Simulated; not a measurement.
# Ag2Yb2, r2SCAN +U: a self-consistent calculation at fixed positions

Program: an electronic-structure code (development build), plane waves with its own PAW datasets. The cell matches entry 2310067 of the Crystallography Open Database, at 1.026 times its volume per atom.

## Input

Lengths are in Å, energies in eV and positions fractional. Keys for the starting density, mixing and convergence are left out.

```yaml
crystal:
  lattice:
    - [3.71088967, 0.0, 0.0]
    - [0.0, 3.71088967, 0.0]
    - [0.0, 0.0, 7.42177935]
  atoms:
    - { symbol: Ag, position: [0.0, 0.0, 0.0] }
    - { symbol: Ag, position: [0.0, 0.0, 0.5] }
    - { symbol: Yb, position: [0.5, 0.5, 0.25] }
    - { symbol: Yb, position: [0.5, 0.5, 0.75] }
kpoints:
  mp_grid: { grid: [5, 5, 3], shift: [0.5, 0.5, 0.5] }
magnetization:
  spin_polarized: true
scf:
  occupations: { method: fermi_dirac, width: 0.0385 }
hamiltonian:
  pseudopotentials: { kind: paw }
  xc: r2scan
  hubbard: { projectors: atomic, sites: [{ species: Yb, l: f, u_eff: 6.95 }] }
basis:
  ecutwfc: 500
```

## Result

- Free energy: -42820.2143 eV per cell, -10705.0536 eV per atom (its zero depends on the PAW datasets)
- Energy extrapolated to zero smearing: -42820.2076 eV per cell
- Valence electrons: 86
- k-points at the start of the run: 12
- Spin: collinear, with every site's spin moment under 0.01 μB

Electrons near each atom are the smooth valence density's integral over a sphere (radii in Å: Ag 1.40, Yb 1.40). The spheres may overlap, only waves up to 11 Å⁻¹ are summed, and the values aren't ionic charges.

| Atom | Electrons |
|---|---|
| Ag 1 | 18.06 |
| Ag 2 | 18.06 |
| Yb 3 | 22.08 |
| Yb 4 | 22.08 |

Long-wave Fourier components of the smooth valence density, as its integral over the cell times exp(-iG·r), in electrons:

| h k l | d, Å | Re | Im |
|---|---|---|---|
| 0 0 2 | 3.711 | -7.89 | 0.00 |
| 0 1 0 | 3.711 | -7.88 | 0.00 |
| 1 0 0 | 3.711 | -7.88 | 0.00 |
| 0 1 2 | 2.624 | 53.0 | 0.00 |
| 0 1 -2 | 2.624 | 53.0 | 0.00 |
| 1 0 2 | 2.624 | 53.0 | 0.00 |
| 1 0 -2 | 2.624 | 53.0 | 0.00 |
| 1 1 0 | 2.624 | 53.0 | 0.00 |
| 1 -1 0 | 2.624 | 53.0 | 0.00 |
| 1 1 2 | 2.143 | -7.78 | 0.00 |
| 1 1 -2 | 2.143 | -7.78 | 0.00 |
| 1 -1 2 | 2.143 | -7.78 | 0.00 |
| 1 -1 -2 | 2.143 | -7.78 | 0.00 |
| 0 0 4 | 1.855 | 37.0 | 0.00 |

This state isn't known to be the ground state.
